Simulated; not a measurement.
# Sn2O2, r2SCAN: a self-consistent calculation at fixed positions

Program: an electronic-structure code (development build), plane waves with its own PAW datasets. The cell is a known structure type with other elements put in, then strained and with its atoms displaced. It was generated, and needn't be a real material.

## Input

Lengths are in Å, energies in eV and positions fractional. Keys for the starting density, mixing and convergence are left out.

```yaml
crystal:
  lattice:
    - [3.788225, -0.00284, -0.018999]
    - [-0.00284, 3.834512, 0.004484]
    - [-0.024036, 0.005673, 4.828249]
  atoms:
    - { symbol: Sn, position: [0.263157, 0.226164, 0.23249] }
    - { symbol: Sn, position: [0.678313, 0.824886, 0.714254] }
    - { symbol: O, position: [0.74076, 0.240995, 0.045067] }
    - { symbol: O, position: [0.253661, 0.778476, 0.969957] }
kpoints:
  mp_grid: { grid: [5, 5, 4], shift: [0.5, 0.5, 0.0] }
magnetization:
  spin_polarized: false
scf:
  occupations: { method: fermi_dirac }
  lower_state_search: "off"
hamiltonian:
  pseudopotentials: { kind: paw }
  xc: r2scan
basis:
  ecutwfc: 500
```

## Result

- Free energy: -13213.9435 eV per cell, -3303.4859 eV per atom (its zero depends on the PAW datasets)
- Energy extrapolated to zero smearing: -13213.9398 eV per cell
- Valence electrons: 40
- k-points at the start of the run: 51
- Spin: not polarised

Electrons near each atom are the smooth valence density's integral over a sphere (radii in Å: Sn 1.40, O 0.95). The spheres may overlap, only waves up to 11 Å⁻¹ are summed, and the values aren't ionic charges.

| Atom | Electrons |
|---|---|
| Sn 1 | 12.32 |
| Sn 2 | 12.16 |
| O 3 | 5.73 |
| O 4 | 5.72 |

Long-wave Fourier components of the smooth valence density, as its integral over the cell times exp(-iG·r), in electrons:

| h k l | d, Å | Re | Im |
|---|---|---|---|
| 0 0 1 | 4.828 | 9.16 | -0.75 |
| 0 1 0 | 3.834 | 6.99 | -1.01 |
| 1 0 0 | 3.788 | -5.33 | -0.91 |
| 0 1 1 | 3.006 | -16.8 | 0.04 |
| 0 1 -1 | 2.999 | 17.4 | -4.85 |
| 1 0 -1 | 2.995 | 13.4 | 0.11 |
| 1 0 1 | 2.966 | -12.5 | -5.18 |
| 1 -1 0 | 2.697 | 3.38 | 3.51 |
| 1 1 0 | 2.693 | -6.53 | -0.70 |
| 0 0 2 | 2.414 | -5.42 | -4.91 |
| 1 -1 -1 | 2.363 | -1.22 | 0.21 |
| 1 1 -1 | 2.357 | 8.34 | -0.23 |
| 1 1 1 | 2.346 | 7.72 | -0.61 |
| 1 -1 1 | 2.346 | -13.8 | -3.99 |

This state isn't known to be the ground state.
